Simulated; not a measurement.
# SbEr, a composed functional: a self-consistent calculation at fixed positions

Program: an electronic-structure code (development build), plane waves with its own PAW datasets. The cell is a known structure type with other elements put in, at an estimated volume. It was generated, and needn't be a real material.

## Input

Lengths are in Å, energies in eV and positions fractional. Keys for the starting density, mixing and convergence are left out.

```yaml
crystal:
  lattice:
    - [0.0, 3.070341, 3.070341]
    - [3.070341, 0.0, 3.070341]
    - [3.070341, 3.070341, 0.0]
  atoms:
    - { symbol: Sb, position: [0.0, 0.0, 0.0] }
    - { symbol: Er, position: [0.5, 0.5, 0.5] }
kpoints:
  mp_grid: { grid: [5, 5, 5], shift: [0.0, 0.0, 0.0] }
magnetization:
  spin_polarized: false
scf:
  occupations: { method: gaussian, width: 0.2202 }
  lower_state_search: "off"
hamiltonian:
  pseudopotentials: { kind: paw }
  xc: { exchange: { rpw86: 0.56, b88: 0.44 }, correlation: pbe }
basis:
  ecutwfc: 420
```

## Result

- Free energy: -18661.6369 eV per cell, -9330.8184 eV per atom (its zero depends on the PAW datasets)
- Energy extrapolated to zero smearing: -18661.4066 eV per cell
- Valence electrons: 37
- k-points at the start of the run: 10
- Spin: not polarised

Electrons near each atom are the smooth valence density's integral over a sphere (radii in Å: Sb 1.40, Er 1.40). The spheres may overlap, only waves up to 11 Å⁻¹ are summed, and the values aren't ionic charges.

| Atom | Electrons |
|---|---|
| Sb 1 | 13.29 |
| Er 2 | 19.97 |

Long-wave Fourier components of the smooth valence density, as its integral over the cell times exp(-iG·r), in electrons:

| h k l | d, Å | Re | Im |
|---|---|---|---|
| 0 1 0 | 3.545 | -5.83 | 0.00 |
| 1 0 0 | 3.545 | -5.83 | 0.00 |
| 0 0 1 | 3.545 | -5.83 | 0.00 |
| 1 1 1 | 3.545 | -5.83 | 0.00 |
| 0 1 1 | 3.070 | 23.8 | 0.00 |
| 1 0 1 | 3.070 | 23.8 | 0.00 |
| 1 1 0 | 3.070 | 23.8 | 0.00 |
| 1 -1 0 | 2.171 | 17.6 | 0.00 |
| 0 1 -1 | 2.171 | 17.6 | 0.00 |
| 1 0 -1 | 2.171 | 17.6 | 0.00 |
| 1 2 1 | 2.171 | 17.6 | 0.00 |
| 2 1 1 | 2.171 | 17.6 | 0.00 |
| 1 1 2 | 2.171 | 17.6 | 0.00 |
| 0 2 1 | 1.851 | -4.11 | 0.00 |

This state isn't known to be the ground state.
